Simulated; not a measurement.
# TeGe, a composed functional: a self-consistent calculation at fixed positions

Program: an electronic-structure code (development build), plane waves with its own PAW datasets. The cell is a known structure type with other elements put in, at an estimated volume. It was generated, and needn't be a real material.

## Input

Lengths are in Å, energies in eV and positions fractional. Keys for the starting density, mixing and convergence are left out.

```yaml
crystal:
  lattice:
    - [0.0, 2.858943, 2.858943]
    - [2.858943, 0.0, 2.858943]
    - [2.858943, 2.858943, 0.0]
  atoms:
    - { symbol: Te, position: [0.0, 0.0, 0.0] }
    - { symbol: Ge, position: [0.5, 0.5, 0.5] }
kpoints:
  mp_grid: { grid: [3, 3, 3], shift: [0, 0, 0] }
magnetization:
  spin_polarized: false
scf:
  occupations: { method: fermi_dirac }
hamiltonian:
  pseudopotentials: { kind: paw }
  xc: { exchange: pbe, correlation: pbe, exx: { coeff: 0.423 } }
basis:
  ecutwfc: 420
```

## Result

The hybrid ran on the mesh above. Its free energy and density were then corrected to a 5×5×5 mesh, by adding the change that a PBE run showed between the two meshes.

- Free energy: -11282.2727 eV per cell, -5641.1364 eV per atom (its zero depends on the PAW datasets)
- Valence electrons: 30
- k-points at the start of the run: 4
- Spin: not polarised

Electrons near each atom are the smooth valence density's integral over a sphere (radii in Å: Te 1.40, Ge 1.40). The spheres may overlap, only waves up to 11 Å⁻¹ are summed, and the values aren't ionic charges.

| Atom | Electrons |
|---|---|
| Te 1 | 14.12 |
| Ge 2 | 12.72 |

Long-wave Fourier components of the smooth valence density, as its integral over the cell times exp(-iG·r), in electrons:

| h k l | d, Å | Re | Im |
|---|---|---|---|
| 0 0 1 | 3.301 | 0.06 | 0.00 |
| 0 1 0 | 3.301 | 0.06 | 0.00 |
| 1 0 0 | 3.301 | 0.06 | 0.00 |
| 1 1 1 | 3.301 | 0.06 | 0.00 |
| 0 1 1 | 2.859 | 18.3 | 0.00 |
| 1 0 1 | 2.859 | 18.3 | 0.00 |
| 1 1 0 | 2.859 | 18.3 | 0.00 |
| 0 1 -1 | 2.022 | 13.4 | 0.00 |
| 1 0 -1 | 2.022 | 13.4 | 0.00 |
| 1 1 2 | 2.022 | 13.4 | 0.00 |
| 1 2 1 | 2.022 | 13.4 | 0.00 |
| 1 -1 0 | 2.022 | 13.4 | 0.00 |
| 2 1 1 | 2.022 | 13.4 | 0.00 |
| 0 1 2 | 1.724 | -1.65 | 0.00 |

This state isn't known to be the ground state.
